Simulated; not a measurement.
# Gd4H2Si4C2, r2SCAN: a self-consistent calculation at fixed positions

Program: an electronic-structure code (development build), plane waves with its own PAW datasets. The cell is a known structure type with other elements put in, then strained and with its atoms displaced. It was generated, and needn't be a real material.

## Input

Lengths are in Å, energies in eV and positions fractional. Keys for the starting density, mixing and convergence are left out.

```yaml
crystal:
  lattice:
    - [7.032043, 0.026671, 0.013584]
    - [0.026671, 6.892802, -0.080404]
    - [0.00816, -0.048303, 4.193824]
  atoms:
    - { symbol: Gd, position: [0.191959, 0.677246, 0.535549] }
    - { symbol: Gd, position: [0.31816, 0.184474, 0.502569] }
    - { symbol: Gd, position: [0.830552, 0.302277, 0.470165] }
    - { symbol: Gd, position: [0.671814, 0.836649, 0.507915] }
    - { symbol: H, position: [0.015117, 0.006794, 0.031461] }
    - { symbol: H, position: [0.492856, 0.523102, 0.012119] }
    - { symbol: Si, position: [0.367302, 0.889035, 0.991444] }
    - { symbol: Si, position: [0.106792, 0.385186, 0.010358] }
    - { symbol: Si, position: [0.614773, 0.11592, 0.980673] }
    - { symbol: Si, position: [0.872601, 0.613013, 0.025837] }
    - { symbol: C, position: [0.993169, 0.003705, 0.544924] }
    - { symbol: C, position: [0.494667, 0.5161, 0.504445] }
kpoints:
  mp_grid: { grid: [3, 3, 4], shift: [0.5, 0.0, 0.0] }
magnetization:
  spin_polarized: false
scf:
  occupations: { method: fermi_dirac }
  lower_state_search: standard
hamiltonian:
  pseudopotentials: { kind: paw }
  xc: r2scan
basis:
  ecutwfc: 500
```

## Result

- Free energy: -40439.3998 eV per cell, -3369.9500 eV per atom (its zero depends on the PAW datasets)
- Energy extrapolated to zero smearing: -40439.1359 eV per cell
- Valence electrons: 98
- k-points at the start of the run: 19
- Spin: not polarised

Electrons near each atom are the smooth valence density's integral over a sphere (radii in Å: Gd 1.40, H 0.66, Si 1.40, C 1.06). The spheres may overlap, only waves up to 11 Å⁻¹ are summed, and the values aren't ionic charges.

| Atom | Electrons |
|---|---|
| Gd 1 | 15.96 |
| Gd 2 | 15.92 |
| Gd 3 | 15.97 |
| Gd 4 | 15.95 |
| H 5 | 0.44 |
| H 6 | 0.44 |
| Si 7 | 3.41 |
| Si 8 | 3.47 |
| Si 9 | 3.43 |
| Si 10 | 3.34 |
| C 11 | 3.40 |
| C 12 | 3.37 |

Long-wave Fourier components of the smooth valence density, as its integral over the cell times exp(-iG·r), in electrons:

| h k l | d, Å | Re | Im |
|---|---|---|---|
| 1 0 0 | 7.032 | -0.56 | -1.43 |
| 0 1 0 | 6.891 | 2.50 | -1.48 |
| 1 1 0 | 4.941 | -6.42 | 0.15 |
| 1 -1 0 | 4.903 | -8.85 | 5.91 |
| 0 0 1 | 4.193 | -48.6 | 2.00 |
| 0 1 -1 | 3.619 | 2.76 | 0.09 |
| 1 0 1 | 3.608 | 5.11 | 0.45 |
| 1 0 -1 | 3.595 | -3.23 | 1.26 |
| 0 1 1 | 3.546 | -6.62 | 2.25 |
| 2 0 0 | 3.516 | -22.2 | 1.64 |
| 0 2 0 | 3.446 | -22.2 | -1.25 |
| 1 1 -1 | 3.219 | 4.47 | -1.27 |
| 1 -1 1 | 3.217 | 1.44 | -4.44 |
| 1 1 1 | 3.175 | -2.51 | -0.37 |

This state isn't known to be the ground state.
